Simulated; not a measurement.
# Pb4Bi2O6Cl4, a composed functional: a self-consistent calculation at fixed positions

Program: an electronic-structure code (development build), plane waves with its own PAW datasets. The cell is a known structure type with other elements put in, then strained and with its atoms displaced. It was generated, and needn't be a real material.

## Input

Lengths are in Å, energies in eV and positions fractional. Keys for the starting density, mixing and convergence are left out.

```yaml
crystal:
  lattice:
    - [6.618664, 0.052928, 0.065456]
    - [0.045621, 5.619126, 0.027084]
    - [-0.020664, 0.044627, 9.611296]
  atoms:
    - { symbol: Pb, position: [0.287141, 0.243723, 0.44459] }
    - { symbol: Pb, position: [0.715461, 0.741219, 0.558151] }
    - { symbol: Pb, position: [0.53916, 0.239054, 0.836939] }
    - { symbol: Pb, position: [0.464595, 0.747009, 0.159348] }
    - { symbol: Bi, position: [0.781295, 0.259125, 0.319895] }
    - { symbol: Bi, position: [0.230403, 0.758194, 0.691097] }
    - { symbol: O, position: [0.746873, 0.253968, 0.112882] }
    - { symbol: O, position: [0.261194, 0.731204, 0.878106] }
    - { symbol: O, position: [0.593667, 0.023607, 0.351942] }
    - { symbol: O, position: [0.399561, 0.50825, 0.647747] }
    - { symbol: O, position: [0.409807, 0.972282, 0.642134] }
    - { symbol: O, position: [0.583146, 0.485681, 0.348891] }
    - { symbol: Cl, position: [0.249325, 0.280162, 0.086492] }
    - { symbol: Cl, position: [0.76473, 0.754434, 0.891985] }
    - { symbol: Cl, position: [0.895623, 0.221266, 0.656328] }
    - { symbol: Cl, position: [0.117018, 0.746364, 0.341806] }
kpoints:
  mp_grid: { grid: [3, 3, 2], shift: [0.0, 0.0, 0.5] }
magnetization:
  spin_polarized: false
scf:
  occupations: { method: fermi_dirac, width: 0.01 }
  lower_state_search: "off"
hamiltonian:
  pseudopotentials: { kind: paw }
  xc: { exchange: r2scan, correlation: pbe }
basis:
  ecutwfc: 500
```

## Result

- Free energy: -80237.2365 eV per cell, -5014.8273 eV per atom (its zero depends on the PAW datasets)
- Energy extrapolated to zero smearing: -80237.2333 eV per cell
- Valence electrons: 150
- k-points at the start of the run: 9
- Spin: not polarised

Electrons near each atom are the smooth valence density's integral over a sphere (radii in Å: Pb 1.40, Bi 1.40, O 0.95, Cl 1.28). The spheres may overlap, only waves up to 11 Å⁻¹ are summed, and the values aren't ionic charges.

| Atom | Electrons |
|---|---|
| Pb 1 | 11.74 |
| Pb 2 | 11.72 |
| Pb 3 | 11.67 |
| Pb 4 | 11.67 |
| Bi 5 | 13.71 |
| Bi 6 | 14.21 |
| O 7 | 5.53 |
| O 8 | 5.71 |
| O 9 | 5.81 |
| O 10 | 5.83 |
| O 11 | 5.90 |
| O 12 | 5.83 |
| Cl 13 | 6.15 |
| Cl 14 | 6.17 |
| Cl 15 | 6.22 |
| Cl 16 | 6.22 |

Long-wave Fourier components of the smooth valence density, as its integral over the cell times exp(-iG·r), in electrons:

| h k l | d, Å | Re | Im |
|---|---|---|---|
| 0 0 1 | 9.611 | -23.0 | 1.42 |
| 1 0 0 | 6.618 | -33.8 | -0.61 |
| 0 1 0 | 5.618 | -0.66 | 0.08 |
| 1 0 1 | 5.470 | 12.4 | -0.35 |
| 1 0 -1 | 5.431 | -15.7 | -0.20 |
| 0 1 1 | 4.870 | -18.3 | 3.10 |
| 0 1 -1 | 4.831 | 15.3 | -2.13 |
| 0 0 2 | 4.805 | -14.0 | 1.04 |
| 1 1 0 | 4.317 | 14.6 | 0.39 |
| 1 -1 0 | 4.250 | -13.9 | 1.70 |
| 1 1 1 | 3.956 | -2.88 | 1.94 |
| 1 1 -1 | 3.921 | 16.8 | 2.49 |
| 1 0 2 | 3.903 | -5.10 | 0.67 |
| 1 -1 -1 | 3.890 | -16.1 | 1.25 |

This state isn't known to be the ground state.
